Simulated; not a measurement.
# Sr4Re2, r2SCAN with spin-orbit coupling: a self-consistent calculation at fixed positions

Program: an electronic-structure code (development build), plane waves with its own PAW datasets. The cell is a known structure type with other elements put in, at an estimated volume. It was generated, and needn't be a real material.

## Input

Lengths are in Å, energies in eV and positions fractional. Keys for the starting density, mixing and convergence are left out.

```yaml
crystal:
  lattice:
    - [0.0, 4.628694, 0.0]
    - [4.628694, 0.0, 0.0]
    - [2.314347, 2.314347, -8.167197]
  atoms:
    - { symbol: Sr, position: [0.5, 0.0, 0.0] }
    - { symbol: Sr, position: [0.0, 0.5, 0.0] }
    - { symbol: Sr, position: [0.329, 0.329, 0.342] }
    - { symbol: Sr, position: [0.671, 0.671, 0.658] }
    - { symbol: Re, position: [0.138, 0.138, 0.724] }
    - { symbol: Re, position: [0.862, 0.862, 0.276] }
kpoints:
  mp_grid: { grid: [4, 4, 3], shift: [0.5, 0.5, 0.5] }
magnetization:
  noncollinear: true
  spin_orbit: true
scf:
  occupations: { method: gaussian, width: 0.0623 }
hamiltonian:
  pseudopotentials: { kind: paw_fr }
  xc: r2scan
basis:
  ecutwfc: 500
```

## Result

- Free energy: -35906.5853 eV per cell, -5984.4309 eV per atom (its zero depends on the PAW datasets)
- Energy extrapolated to zero smearing: -35906.5680 eV per cell
- Valence electrons: 70
- k-points at the start of the run: 16
- Spin: spinor wavefunctions, with every site's spin moment under 0.01 μB

Electrons near each atom are the smooth valence density's integral over a sphere (radii in Å: Sr 1.40, Re 1.40). The spheres may overlap, only waves up to 11 Å⁻¹ are summed, and the values aren't ionic charges.

| Atom | Electrons |
|---|---|
| Sr 1 | 8.23 |
| Sr 2 | 8.23 |
| Sr 3 | 8.12 |
| Sr 4 | 8.12 |
| Re 5 | 13.43 |
| Re 6 | 13.43 |

Long-wave Fourier components of the smooth valence density, as its integral over the cell times exp(-iG·r), in electrons:

| h k l | d, Å | Re | Im |
|---|---|---|---|
| 0 0 1 | 8.167 | 3.47 | 0.00 |
| 0 1 0 | 4.453 | 8.42 | 0.00 |
| 0 1 1 | 4.453 | 8.42 | 0.00 |
| 1 0 0 | 4.453 | 8.42 | 0.00 |
| 1 0 1 | 4.453 | 8.42 | 0.00 |
| 0 0 2 | 4.084 | -13.0 | 0.00 |
| 0 1 2 | 3.527 | -5.46 | 0.00 |
| 0 1 -1 | 3.527 | -5.46 | 0.00 |
| 1 0 2 | 3.527 | -5.46 | 0.00 |
| 1 0 -1 | 3.527 | -5.46 | 0.00 |
| 1 1 1 | 3.273 | 17.9 | 0.00 |
| 1 -1 0 | 3.273 | 17.9 | 0.00 |
| 1 1 0 | 3.038 | -17.1 | 0.00 |
| 1 1 2 | 3.038 | -17.1 | 0.00 |

A later search on this cell and these settings reached a lower state, so the state above isn't the ground state.
